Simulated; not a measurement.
# S4Gd2Pd2, PBE +U: a self-consistent calculation at fixed positions

Program: an electronic-structure code (development build), plane waves with its own PAW datasets. The cell is a known structure type with other elements put in, at an estimated volume. It was generated, and needn't be a real material.

## Input

Lengths are in Å, energies in eV and positions fractional. Keys for the starting density, mixing and convergence are left out.

```yaml
crystal:
  lattice:
    - [0.0, 7.56129351, 0.0]
    - [7.56129351, 0.0, 0.0]
    - [3.78064675, 3.78064675, -5.87628637]
  atoms:
    - { symbol: S, position: [0.77, 0.77, 0.46] }
    - { symbol: S, position: [0.52, 0.02, 0.96] }
    - { symbol: Gd, position: [0.0, 0.0, 0.0], spin: 7.0 }
    - { symbol: Gd, position: [0.75, 0.25, 0.5], spin: 7.0 }
    - { symbol: Pd, position: [0.54, 0.54, 0.92], spin: 1.0 }
    - { symbol: Pd, position: [0.29, 0.79, 0.42], spin: 1.0 }
    - { symbol: S, position: [0.23, 0.23, 0.54] }
    - { symbol: S, position: [0.98, 0.48, 0.04] }
kpoints:
  mp_grid: { grid: [3, 3, 3], shift: [0.0, 0.0, 0.5] }
magnetization:
  spin_polarized: true
scf:
  occupations: { method: fermi_dirac, width: 0.0136 }
hamiltonian:
  pseudopotentials: { kind: paw }
  xc: pbe
  hubbard:
    projectors: all-electron-ortho-atomic
    sites: [{ species: Gd, l: f, u_eff: 6.86 }]
basis:
  ecutwfc: 420
```

## Result

- Free energy: -36217.2138 eV per cell, -4527.1517 eV per atom (its zero depends on the PAW datasets)
- Energy extrapolated to zero smearing: -36217.2097 eV per cell
- Valence electrons: 96
- k-points at the start of the run: 6
- Spin: collinear
- Total spin moment of the cell: about 12.0 μB

Electrons near each atom are the smooth valence density's integral over a sphere (radii in Å: S 1.32, Gd 1.40, Pd 1.40). The spheres may overlap, only waves up to 11 Å⁻¹ are summed, and the values aren't ionic charges. The spin moments are the program's own, from other spheres that don't overlap.

| Atom | Electrons | Spin moment, μB |
|---|---|---|
| S 1 | 5.13 | -0.19 |
| S 2 | 5.13 | -0.19 |
| Gd 3 | 15.42 | 6.99 |
| Gd 4 | 15.42 | 6.99 |
| Pd 5 | 16.75 | -0.65 |
| Pd 6 | 16.75 | -0.65 |
| S 7 | 5.11 | -0.15 |
| S 8 | 5.11 | -0.15 |

Long-wave Fourier components of the smooth valence density, as its integral over the cell times exp(-iG·r), in electrons:

| h k l | d, Å | Re | Im |
|---|---|---|---|
| 0 1 0 | 6.359 | 4.75 | 3.19 |
| 0 1 1 | 6.359 | 4.75 | -3.19 |
| 1 0 0 | 6.359 | -3.19 | 4.75 |
| 1 0 1 | 6.359 | -3.19 | -4.75 |
| 1 1 0 | 3.955 | 34.1 | -13.4 |
| 1 1 2 | 3.955 | 34.1 | 13.4 |
| 1 -1 1 | 3.955 | 34.1 | 13.4 |
| 1 -1 -1 | 3.955 | 34.1 | -13.4 |
| 0 2 1 | 3.781 | 66.0 | 0.00 |
| 2 0 1 | 3.781 | 66.0 | 0.00 |
| 0 1 2 | 3.478 | -9.50 | -8.24 |
| 1 0 2 | 3.478 | 8.24 | -9.50 |
| 0 1 -1 | 3.478 | -9.50 | 8.24 |
| 1 0 -1 | 3.478 | 8.24 | 9.50 |

This state isn't known to be the ground state.
